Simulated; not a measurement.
# PdCoC2, HSE06 with spin-orbit coupling: a self-consistent calculation at fixed positions

Program: an electronic-structure code (development build), plane waves with its own PAW datasets. The cell is a known structure type with other elements put in, then strained and with its atoms displaced. It was generated, and needn't be a real material.

## Input

Lengths are in Å, energies in eV and positions fractional. Keys for the starting density, mixing and convergence are left out.

```yaml
crystal:
  lattice:
    - [1.434925, 2.460737, 0.005251]
    - [-1.416554, 2.450131, 0.021374]
    - [-0.039901, -1.604754, 5.920566]
  atoms:
    - { symbol: Pd, position: [0.012549, 0.0471, 0.012841], spin: 1, spin_axis: [-0.0065, -0.2616, 0.96515] }
    - { symbol: Co, position: [0.523012, 0.511867, 0.536289], spin: 3, spin_axis: [-0.0065, -0.2616, 0.96515] }
    - { symbol: C, position: [0.108676, 0.155906, 0.344166] }
    - { symbol: C, position: [0.966206, 0.887572, 0.674496] }
kpoints:
  mp_grid: { grid: [4, 5, 2], shift: [0, 0, 0] }
magnetization:
  noncollinear: true
  spin_orbit: true
scf:
  occupations: { method: gaussian, width: 0.2609 }
hamiltonian:
  pseudopotentials: { kind: paw_fr }
  xc: hse06
basis:
  ecutwfc: 420
```

## Result

The hybrid ran on the mesh above. Its free energy and density were then corrected to a 7×7×3 mesh, by adding the change that a PBE run showed between the two meshes.

- Free energy: -12594.1951 eV per cell, -3148.5488 eV per atom (its zero depends on the PAW datasets)
- Valence electrons: 43
- k-points at the start of the run: 40
- Spin: spinor wavefunctions, with every site's spin moment under 0.01 μB

Electrons near each atom are the smooth valence density's integral over a sphere (radii in Å: Pd 1.40, Co 1.39, C 1.06). The spheres may overlap, only waves up to 11 Å⁻¹ are summed, and the values aren't ionic charges.

| Atom | Electrons |
|---|---|
| Pd 1 | 17.58 |
| Co 2 | 18.32 |
| C 3 | 3.65 |
| C 4 | 4.03 |

Long-wave Fourier components of the smooth valence density, as its integral over the cell times exp(-iG·r), in electrons:

| h k l | d, Å | Re | Im |
|---|---|---|---|
| 0 0 1 | 5.929 | -2.77 | 2.43 |
| 0 0 2 | 2.964 | 20.4 | -7.19 |
| 1 0 0 | 2.449 | 1.48 | 0.11 |
| 0 1 0 | 2.440 | 0.25 | -2.26 |
| 1 1 -1 | 2.429 | 0.15 | -3.65 |
| 1 0 -1 | 2.386 | 20.0 | 0.99 |
| 1 1 0 | 2.373 | 20.2 | -6.02 |
| 0 1 -1 | 2.360 | 20.8 | -0.39 |
| 0 1 1 | 2.165 | 14.8 | -5.56 |
| 1 0 1 | 2.158 | 15.5 | -4.35 |
| 1 1 -2 | 2.139 | 15.3 | 1.37 |
| 1 0 -2 | 2.035 | -3.52 | -2.09 |
| 1 1 1 | 2.031 | -4.02 | 1.77 |
| 0 1 -2 | 2.008 | -3.77 | -4.48 |

This state isn't known to be the ground state.
